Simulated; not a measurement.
# Y2Ag2Pt4, r2SCAN: a self-consistent calculation at fixed positions

Program: an electronic-structure code (development build), plane waves with its own PAW datasets. The cell is a known structure type with other elements put in, at an estimated volume. It was generated, and needn't be a real material.

## Input

Lengths are in Å, energies in eV and positions fractional. Keys for the starting density, mixing and convergence are left out.

```yaml
crystal:
  lattice:
    - [3.784326, 0.0, 0.0]
    - [-1.892163, 3.277325, 0.0]
    - [0.0, 0.0, 13.385585]
  atoms:
    - { symbol: "Y", position: [0.0, 0.0, 0.0] }
    - { symbol: "Y", position: [0.0, 0.0, 0.5] }
    - { symbol: Ag, position: [0.3333, 0.6667, 0.25] }
    - { symbol: Ag, position: [0.6666, 0.3333, 0.75] }
    - { symbol: Pt, position: [0.3333, 0.6667, 0.0834] }
    - { symbol: Pt, position: [0.6666, 0.3333, 0.5834] }
    - { symbol: Pt, position: [0.3333, 0.6667, 0.4166] }
    - { symbol: Pt, position: [0.6667, 0.3334, 0.9166] }
kpoints:
  mp_grid: { grid: [6, 6, 2], shift: [0.0, 0.0, 0.0] }
magnetization:
  spin_polarized: false
scf:
  occupations: { method: fermi_dirac }
  lower_state_search: "off"
hamiltonian:
  pseudopotentials: { kind: paw }
  xc: r2scan
basis:
  ecutwfc: 500
```

## Result

- Free energy: -73065.6096 eV per cell, -9133.2012 eV per atom (its zero depends on the PAW datasets)
- Energy extrapolated to zero smearing: -73065.5856 eV per cell
- Valence electrons: 132
- k-points at the start of the run: 40
- Spin: not polarised

Electrons near each atom are the smooth valence density's integral over a sphere (radii in Å: Y 1.40, Ag 1.40, Pt 1.40). The spheres may overlap, only waves up to 11 Å⁻¹ are summed, and the values aren't ionic charges.

| Atom | Electrons |
|---|---|
| Y 1 | 9.96 |
| Y 2 | 9.96 |
| Ag 3 | 18.59 |
| Ag 4 | 18.59 |
| Pt 5 | 17.61 |
| Pt 6 | 17.61 |
| Pt 7 | 17.61 |
| Pt 8 | 17.61 |

Long-wave Fourier components of the smooth valence density, as its integral over the cell times exp(-iG·r), in electrons:

| h k l | d, Å | Re | Im |
|---|---|---|---|
| 0 0 2 | 6.693 | 16.0 | 0.00 |
| 0 0 4 | 3.346 | 15.3 | 0.00 |
| 0 1 0 | 3.277 | -25.4 | 0.00 |
| 1 0 0 | 3.277 | -25.4 | -0.01 |
| 1 -1 0 | 3.277 | -25.4 | -0.01 |
| 0 1 1 | 3.183 | 42.7 | 0.00 |
| 0 1 -1 | 3.183 | -42.7 | 0.01 |
| 1 0 1 | 3.183 | -42.7 | -0.01 |
| 1 0 -1 | 3.183 | 42.7 | 0.01 |
| 1 -1 1 | 3.183 | 42.7 | 0.01 |
| 1 -1 -1 | 3.183 | -42.7 | -0.01 |
| 0 1 2 | 2.943 | 12.1 | 0.00 |
| 0 1 -2 | 2.943 | 12.1 | 0.01 |
| 1 0 2 | 2.943 | 12.1 | 0.01 |

This state isn't known to be the ground state.
